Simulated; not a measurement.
# TiAg, LDA: a self-consistent calculation at fixed positions

Program: an electronic-structure code (development build), plane waves with its own PAW datasets. The cell is a known structure type with other elements put in, at an estimated volume. It was generated, and needn't be a real material.

## Input

Lengths are in Å, energies in eV and positions fractional. Keys for the starting density, mixing and convergence are left out.

```yaml
crystal:
  lattice:
    - [3.11766473, 0.0, 0.0]
    - [0.0, 3.11766473, 0.0]
    - [0.0, 0.0, 3.11766473]
  atoms:
    - { symbol: Ti, position: [0.5, 0.5, 0.5], spin: 1, spin_axis: [1.0, 0.0, 0.0] }
    - { symbol: Ag, position: [0.0, 0.0, 0.0] }
kpoints:
  mp_grid: { grid: [6, 6, 6], shift: [0.5, 0.5, 0.5] }
magnetization:
  noncollinear: true
  spin_orbit: false
  spin_spiral: { q: [0.0, 0.0, 0.5] }
scf:
  occupations: { method: fermi_dirac }
hamiltonian:
  pseudopotentials: { kind: paw }
  xc: lda
basis:
  ecutwfc: 420
```

## Result

- Free energy: -9908.1806 eV per cell, -4954.0903 eV per atom (its zero depends on the PAW datasets)
- Energy extrapolated to zero smearing: -9908.1259 eV per cell
- Valence electrons: 31
- k-points at the start of the run: 18
- Spin: spinor wavefunctions, with every site's spin moment under 0.01 μB

Electrons near each atom are the smooth valence density's integral over a sphere (radii in Å: Ti 1.40, Ag 1.40). The spheres may overlap, only waves up to 11 Å⁻¹ are summed, and the values aren't ionic charges.

| Atom | Electrons |
|---|---|
| Ti 1 | 11.04 |
| Ag 2 | 18.50 |

Long-wave Fourier components of the smooth valence density, as the integral over the cell of the density times exp(-iG·r), in electrons:

| h k l | d, Å | Re | Im |
|---|---|---|---|
| 0 0 1 | 3.118 | 5.44 | 0.00 |
| 0 1 0 | 3.118 | 5.44 | 0.00 |
| 1 0 0 | 3.118 | 5.44 | 0.00 |
| 0 1 1 | 2.204 | 14.8 | 0.00 |
| 0 1 -1 | 2.204 | 14.8 | 0.00 |
| 1 0 1 | 2.204 | 14.8 | 0.00 |
| 1 0 -1 | 2.204 | 14.8 | 0.00 |
| 1 1 0 | 2.204 | 14.8 | 0.00 |
| 1 -1 0 | 2.204 | 14.8 | 0.00 |
| 1 1 1 | 1.800 | 2.86 | 0.00 |
| 1 1 -1 | 1.800 | 2.86 | 0.00 |
| 1 -1 1 | 1.800 | 2.86 | 0.00 |
| 1 -1 -1 | 1.800 | 2.86 | 0.00 |
| 0 0 2 | 1.559 | 8.70 | 0.00 |

This state isn't known to be the ground state.
